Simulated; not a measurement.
# In9Ru3Tm3, LDA +U: a self-consistent calculation at fixed positions

Program: an electronic-structure code (development build), plane waves with its own PAW datasets. The cell is a known structure type with other elements put in, then strained and with its atoms displaced. It was generated, and needn't be a real material.

## Input

Lengths are in Å, energies in eV and positions fractional. Keys for the starting density, mixing and convergence are left out.

```yaml
crystal:
  lattice:
    - [7.008192, -0.073652, -0.094468]
    - [-0.073652, 6.988633, 0.050157]
    - [-0.094468, 0.050157, 7.047506]
  atoms:
    - { symbol: In, position: [0.503595, 0.508099, 0.491999] }
    - { symbol: In, position: [0.206346, 0.197791, 0.206253] }
    - { symbol: In, position: [0.781943, 0.212622, 0.218086] }
    - { symbol: In, position: [0.78039, 0.788431, 0.208164] }
    - { symbol: In, position: [0.212137, 0.785568, 0.212314] }
    - { symbol: In, position: [0.21958, 0.791062, 0.794542] }
    - { symbol: In, position: [0.796047, 0.784802, 0.774466] }
    - { symbol: In, position: [0.782236, 0.216508, 0.775838] }
    - { symbol: In, position: [0.222163, 0.208199, 0.782857] }
    - { symbol: Ru, position: [0.499359, 0.010545, 0.997488] }
    - { symbol: Ru, position: [0.006789, 0.497516, 0.005939] }
    - { symbol: Ru, position: [0.995974, 0.00578, 0.496412] }
    - { symbol: Tm, position: [0.003062, 0.498926, 0.510079] }
    - { symbol: Tm, position: [0.49888, 0.000519, 0.499675] }
    - { symbol: Tm, position: [0.499364, 0.498907, 0.994857] }
kpoints:
  mp_grid: { grid: [3, 3, 3], shift: [0.0, 0.5, 0.5] }
magnetization:
  spin_polarized: false
scf:
  occupations: { method: fermi_dirac }
hamiltonian:
  pseudopotentials: { kind: paw }
  xc: lda
  hubbard:
    projectors: all-electron-ortho-atomic
    sites: [{ species: Tm, l: f, u_eff: 2.74 }]
basis:
  ecutwfc: 420
```

## Result

- Free energy: -104435.1199 eV per cell, -6962.3413 eV per atom (its zero depends on the PAW datasets)
- Energy extrapolated to zero smearing: -104434.7795 eV per cell
- Valence electrons: 234
- k-points at the start of the run: 14
- Spin: not polarised

Electrons near each atom are the smooth valence density's integral over a sphere (radii in Å: In 1.40, Ru 1.40, Tm 1.40). The spheres may overlap, only waves up to 11 Å⁻¹ are summed, and the values aren't ionic charges.

| Atom | Electrons |
|---|---|
| In 1 | 11.38 |
| In 2 | 11.58 |
| In 3 | 11.58 |
| In 4 | 11.55 |
| In 5 | 11.57 |
| In 6 | 11.60 |
| In 7 | 11.55 |
| In 8 | 11.55 |
| In 9 | 11.60 |
| Ru 10 | 14.96 |
| Ru 11 | 14.90 |
| Ru 12 | 14.94 |
| Tm 13 | 20.91 |
| Tm 14 | 20.93 |
| Tm 15 | 20.91 |

Eigenvalues of the Hubbard occupation matrices (for one spin):

- Tm 13 4f: 0.49 0.97 0.98 0.99 1.00 1.00 1.00
- Tm 14 4f: 0.49 0.97 0.98 0.99 1.00 1.00 1.00
- Tm 15 4f: 0.49 0.97 0.99 0.99 1.00 1.00 1.00

Long-wave Fourier components of the smooth valence density, as its integral over the cell times exp(-iG·r), in electrons:

| h k l | d, Å | Re | Im |
|---|---|---|---|
| 0 0 1 | 7.045 | 2.29 | 1.16 |
| 1 0 0 | 7.005 | 2.05 | -0.70 |
| 0 1 0 | 6.987 | 4.47 | -1.19 |
| 1 0 -1 | 5.035 | -18.9 | -2.72 |
| 1 -1 0 | 4.999 | -18.6 | -1.05 |
| 0 1 1 | 4.996 | -17.6 | -1.79 |
| 0 1 -1 | 4.927 | -18.4 | 1.52 |
| 1 0 1 | 4.902 | -18.1 | -3.08 |
| 1 1 0 | 4.896 | -17.4 | -0.32 |
| 1 -1 -1 | 4.134 | 8.48 | -1.73 |
| 1 1 -1 | 4.038 | 11.0 | 3.17 |
| 1 -1 1 | 4.022 | 11.6 | -3.27 |
| 1 1 1 | 4.004 | 8.98 | -0.48 |
| 0 0 2 | 3.522 | 31.1 | -2.85 |

This state isn't known to be the ground state.
